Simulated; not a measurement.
# Rh2TbSi2, PBE +U: a self-consistent calculation at fixed positions

Program: an electronic-structure code (development build), plane waves with its own PAW datasets. The cell is strained, with displaced atoms. It was generated, and needn't be a real material.

## Input

Lengths are in Å, energies in eV and positions fractional. Keys for the starting density, mixing and convergence are left out.

```yaml
crystal:
  lattice:
    - [-0.005149, 4.025653, 0.018261]
    - [4.028313, -0.005149, -0.053014]
    - [2.076914, 1.987749, -5.026288]
  atoms:
    - { symbol: Rh, position: [0.746207, 0.250646, 0.499017], spin: 1.0 }
    - { symbol: Rh, position: [0.254796, 0.745098, 0.504725], spin: 1.0 }
    - { symbol: Tb, position: [0.997524, 0.988645, 0.012098], spin: 6.0 }
    - { symbol: Si, position: [0.361134, 0.370554, 0.262785] }
    - { symbol: Si, position: [0.618059, 0.630654, 0.767653] }
kpoints:
  mp_grid: { grid: [5, 5, 4], shift: [0.0, 0.5, 0.5] }
magnetization:
  spin_polarized: true
scf:
  occupations: { method: methfessel_paxton, width: 0.263 }
hamiltonian:
  pseudopotentials: { kind: paw }
  xc: pbe
  hubbard:
    projectors: all-electron-ortho-atomic
    sites: [{ species: Tb, l: f, u: 7.89, j: 0.58 }]
basis:
  ecutwfc: 420
```

## Result

- Free energy: -24026.1384 eV per cell, -4805.2277 eV per atom (its zero depends on the PAW datasets)
- Energy extrapolated to zero smearing: -24026.1394 eV per cell
- Valence electrons: 61
- k-points at the start of the run: 50
- Spin: collinear
- Total spin moment of the cell: about 6.2 μB

Electrons near each atom are the smooth valence density's integral over a sphere (radii in Å: Rh 1.40, Tb 1.40, Si 1.40). The spheres may overlap, only waves up to 11 Å⁻¹ are summed, and the values aren't ionic charges. The spin moments are the program's own, from other spheres that don't overlap.

| Atom | Electrons | Spin moment, μB |
|---|---|---|
| Rh 1 | 16.64 | 0.00 |
| Rh 2 | 16.63 | 0.00 |
| Tb 3 | 16.70 | 6.08 |
| Si 4 | 4.05 | -0.01 |
| Si 5 | 3.85 | -0.01 |

Eigenvalues of the Hubbard occupation matrices (spin up; spin down):

- Tb 3 4f: 1.00 1.00 1.00 1.00 1.00 1.00 1.00; 0.00 0.00 0.00 0.00 0.01 0.01 1.00

Long-wave Fourier components of the smooth valence density, as its integral over the cell times exp(-iG·r), in electrons:

| h k l | d, Å | Re | Im |
|---|---|---|---|
| 0 0 1 | 5.008 | -13.1 | -0.85 |
| 0 1 1 | 3.771 | 10.7 | 0.21 |
| 1 0 0 | 3.747 | 10.2 | 0.04 |
| 1 0 1 | 3.724 | 11.8 | -0.74 |
| 0 1 0 | 3.703 | 10.4 | 0.95 |
| 1 -1 0 | 2.850 | -7.70 | -0.13 |
| 1 1 1 | 2.844 | -7.70 | 0.08 |
| 0 1 2 | 2.604 | 11.3 | -0.99 |
| 1 0 -1 | 2.581 | 11.1 | 1.07 |
| 1 0 2 | 2.558 | 9.54 | -1.43 |
| 0 1 -1 | 2.538 | 11.3 | 1.54 |
| 1 -1 -1 | 2.504 | 27.7 | 0.11 |
| 0 0 2 | 2.504 | 26.4 | -1.66 |
| 1 1 2 | 2.486 | 27.5 | -0.88 |

This state isn't known to be the ground state. An open f shell has many self-consistent states, and a run often ends in a higher one.
